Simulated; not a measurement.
# Ga4As4H2Al2Sr, a composed functional: a self-consistent calculation at fixed positions

Program: an electronic-structure code (development build), plane waves with its own PAW datasets. The cell is a stack of two films. It was generated, and needn't be a real material.

## Input

Lengths are in Å, energies in eV and positions fractional. Keys for the starting density, mixing and convergence are left out.

```yaml
crystal:
  lattice:
    - [4.232922, 0.00772, -0.005962]
    - [2.123144, 3.680045, 0.013284]
    - [-0.024073, 0.075834, 17.077278]
  atoms:
    - { symbol: Ga, position: [0.496461, 0.554513, 0.060939] }
    - { symbol: Ga, position: [0.854439, 0.901653, 0.234662] }
    - { symbol: Ga, position: [0.194346, 0.220574, 0.397509] }
    - { symbol: Ga, position: [0.523348, 0.570897, 0.570363] }
    - { symbol: As, position: [0.855048, 0.89763, 0.10214] }
    - { symbol: As, position: [0.157064, 0.247252, 0.270617] }
    - { symbol: As, position: [0.513656, 0.562553, 0.439564] }
    - { symbol: As, position: [0.854128, 0.899973, 0.603611] }
    - { symbol: H, position: [0.281725, 0.632452, 0.803561] }
    - { symbol: H, position: [0.612822, 0.961139, 0.746113] }
    - { symbol: Al, position: [0.274436, 0.648688, 0.917676] }
    - { symbol: Al, position: [0.6135, 0.958522, 0.943439] }
    - { symbol: Sr, position: [0.942211, 0.298836, 0.776649] }
kpoints:
  mp_grid: { grid: [5, 5, 1], shift: [0.0, 0.5, 0.5] }
magnetization:
  spin_polarized: false
scf:
  occupations: { method: fermi_dirac, width: 0.1249 }
  lower_state_search: "off"
hamiltonian:
  pseudopotentials: { kind: paw }
  xc:
    exchange: { pbe: { weight: 1.0, kappa: 1.051, mu: 0.2666 } }
    correlation: pbesol
basis:
  ecutwfc: 420
```

## Result

- Free energy: -39521.6426 eV per cell, -3040.1264 eV per atom (its zero depends on the PAW datasets)
- Energy extrapolated to zero smearing: -39521.5357 eV per cell
- Valence electrons: 130
- k-points at the start of the run: 13
- Spin: not polarised

Electrons near each atom are the smooth valence density's integral over a sphere (radii in Å: Ga 1.40, As 1.40, H 0.66, Al 1.40, Sr 1.40). The spheres may overlap, only waves up to 11 Å⁻¹ are summed, and the values aren't ionic charges.

| Atom | Electrons |
|---|---|
| Ga 1 | 12.08 |
| Ga 2 | 12.25 |
| Ga 3 | 12.33 |
| Ga 4 | 12.27 |
| As 5 | 14.31 |
| As 6 | 14.39 |
| As 7 | 14.31 |
| As 8 | 14.09 |
| H 9 | 0.66 |
| H 10 | 0.63 |
| Al 11 | 2.32 |
| Al 12 | 2.19 |
| Sr 13 | 8.03 |

Long-wave Fourier components of the smooth valence density, as its integral over the cell times exp(-iG·r), in electrons:

| h k l | d, Å | Re | Im |
|---|---|---|---|
| 0 0 1 | 17.077 | -17.2 | -25.8 |
| 0 0 2 | 8.538 | 5.44 | -15.2 |
| 0 0 3 | 5.692 | -0.91 | -3.48 |
| 0 0 4 | 4.269 | -4.41 | -20.1 |
| 0 1 0 | 3.676 | -1.47 | 6.62 |
| 1 1 0 | 3.674 | 11.0 | 3.28 |
| 1 0 0 | 3.663 | 2.04 | 10.6 |
| 0 1 1 | 3.600 | 1.88 | -1.55 |
| 1 1 1 | 3.593 | 4.24 | 23.4 |
| 1 1 -1 | 3.591 | -3.71 | 2.09 |
| 0 1 -1 | 3.587 | 14.5 | 12.3 |
| 1 0 -1 | 3.586 | 16.3 | 13.3 |
| 1 0 1 | 3.576 | -1.76 | 0.23 |
| 0 0 5 | 3.415 | 17.3 | -22.9 |

This state isn't known to be the ground state.
